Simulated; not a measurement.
# CsHgFe3, PBE: a self-consistent calculation at fixed positions

Program: an electronic-structure code (development build), plane waves with its own PAW datasets. The cell is a known structure type with other elements put in, at an estimated volume. It was generated, and needn't be a real material.

## Input

Lengths are in Å, energies in eV and positions fractional. Keys for the starting density, mixing and convergence are left out.

```yaml
crystal:
  lattice:
    - [4.828728, 0.0, 0.0]
    - [0.0, 4.828728, 0.0]
    - [0.0, 0.0, 4.828728]
  atoms:
    - { symbol: Cs, position: [0.0, 0.0, 0.0] }
    - { symbol: Hg, position: [0.5, 0.5, 0.5] }
    - { symbol: Fe, position: [0.0, 0.5, 0.5] }
    - { symbol: Fe, position: [0.5, 0.0, 0.5] }
    - { symbol: Fe, position: [0.5, 0.5, 0.0] }
kpoints:
  mp_grid: { grid: [4, 4, 4], shift: [0.5, 0.5, 0.5] }
magnetization:
  spin_polarized: false
scf:
  occupations: { method: fermi_dirac, width: 0.0579 }
  lower_state_search: "off"
hamiltonian:
  pseudopotentials: { kind: paw }
  xc: pbe
basis:
  ecutwfc: 420
```

## Result

- Free energy: -32914.3481 eV per cell, -6582.8696 eV per atom (its zero depends on the PAW datasets)
- Energy extrapolated to zero smearing: -32914.1898 eV per cell
- Valence electrons: 77
- k-points at the start of the run: 4
- Spin: not polarised

Electrons near each atom are the smooth valence density's integral over a sphere (radii in Å: Cs 1.40, Hg 1.40, Fe 1.40). The spheres may overlap, only waves up to 11 Å⁻¹ are summed, and the values aren't ionic charges.

| Atom | Electrons |
|---|---|
| Cs 1 | 6.70 |
| Hg 2 | 19.17 |
| Fe 3 | 15.38 |
| Fe 4 | 15.38 |
| Fe 5 | 15.38 |

Long-wave Fourier components of the smooth valence density, as its integral over the cell times exp(-iG·r), in electrons:

| h k l | d, Å | Re | Im |
|---|---|---|---|
| 0 0 1 | 4.829 | -24.6 | 0.00 |
| 0 1 0 | 4.829 | -24.6 | 0.00 |
| 1 0 0 | 4.829 | -24.6 | 0.00 |
| 0 1 1 | 3.414 | 5.28 | 0.00 |
| 0 1 -1 | 3.414 | 5.28 | 0.00 |
| 1 0 1 | 3.414 | 5.28 | 0.00 |
| 1 0 -1 | 3.414 | 5.28 | 0.00 |
| 1 1 0 | 3.414 | 5.28 | 0.00 |
| 1 -1 0 | 3.414 | 5.28 | 0.00 |
| 1 1 1 | 2.788 | 23.7 | 0.00 |
| 1 1 -1 | 2.788 | 23.7 | 0.00 |
| 1 -1 1 | 2.788 | 23.7 | 0.00 |
| 1 -1 -1 | 2.788 | 23.7 | 0.00 |
| 0 0 2 | 2.414 | 41.3 | 0.00 |

This state isn't known to be the ground state.
